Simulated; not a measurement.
# AuCrS2, a composed functional: a self-consistent calculation at fixed positions

Program: an electronic-structure code (development build), plane waves with its own PAW datasets. The cell matches entry 1510099 of the Crystallography Open Database, at 0.994 times its volume per atom.

## Input

Lengths are in Å, energies in eV and positions fractional. Keys for the starting density, mixing and convergence are left out.

```yaml
crystal:
  lattice:
    - [1.73756048, 1.0031776, 7.13958077]
    - [-1.73756048, 1.0031776, 7.13958077]
    - [0.0, -2.00636517, 7.13958077]
  atoms:
    - { symbol: Au, position: [0.8327, 0.8328, 0.8327], spin: 0.0 }
    - { symbol: Cr, position: [0.3333, 0.3333, 0.3333], spin: 3.0 }
    - { symbol: S, position: [0.9403, 0.9404, 0.9403], spin: 0.0 }
    - { symbol: S, position: [0.7253, 0.7254, 0.7253], spin: 0.0 }
kpoints:
  mp_grid: { grid: [6, 6, 6], shift: [0, 0, 0] }
magnetization:
  spin_polarized: true
scf:
  occupations: { method: fermi_dirac, width: 0.0915 }
hamiltonian:
  pseudopotentials: { kind: paw }
  xc:
    exchange: pbe
    correlation: pbe
    exx: { coeff: 0.188, omega: 0.325 }
basis:
  ecutwfc: 420
```

## Result

- Free energy: -18335.9285 eV per cell, -4583.9821 eV per atom (its zero depends on the PAW datasets)
- Energy extrapolated to zero smearing: -18335.9284 eV per cell
- Valence electrons: 45
- k-points at the start of the run: 68
- Spin: collinear
- Total spin moment of the cell: about 3.0 μB

Electrons near each atom are the smooth valence density's integral over a sphere (radii in Å: Au 1.40, Cr 1.40, S 1.32). The spheres may overlap, only waves up to 11 Å⁻¹ are summed, and the values aren't ionic charges. The spin moments are the program's own, from other spheres that don't overlap.

| Atom | Electrons | Spin moment, μB |
|---|---|---|
| Au 1 | 17.91 | -0.01 |
| Cr 2 | 13.54 | 2.74 |
| S 3 | 5.60 | -0.06 |
| S 4 | 5.61 | -0.06 |

Long-wave Fourier components of the smooth valence density, as its integral over the cell times exp(-iG·r), in electrons:

| h k l | d, Å | Re | Im |
|---|---|---|---|
| 1 1 1 | 7.140 | 0.07 | -0.14 |
| 2 2 2 | 3.570 | 19.6 | 0.24 |
| 0 0 1 | 2.980 | 3.12 | 5.53 |
| 1 0 0 | 2.980 | 3.12 | 5.53 |
| 0 1 0 | 2.980 | 3.13 | 5.52 |
| 1 0 1 | 2.897 | -10.8 | 18.6 |
| 1 1 0 | 2.897 | -10.8 | 18.6 |
| 0 1 1 | 2.897 | -10.8 | 18.6 |
| 1 1 2 | 2.624 | -7.45 | -13.1 |
| 2 1 1 | 2.624 | -7.45 | -13.1 |
| 1 2 1 | 2.624 | -7.45 | -13.1 |
| 2 1 2 | 2.463 | -0.80 | 1.64 |
| 2 2 1 | 2.463 | -0.81 | 1.63 |
| 1 2 2 | 2.463 | -0.81 | 1.63 |

This state isn't known to be the ground state.
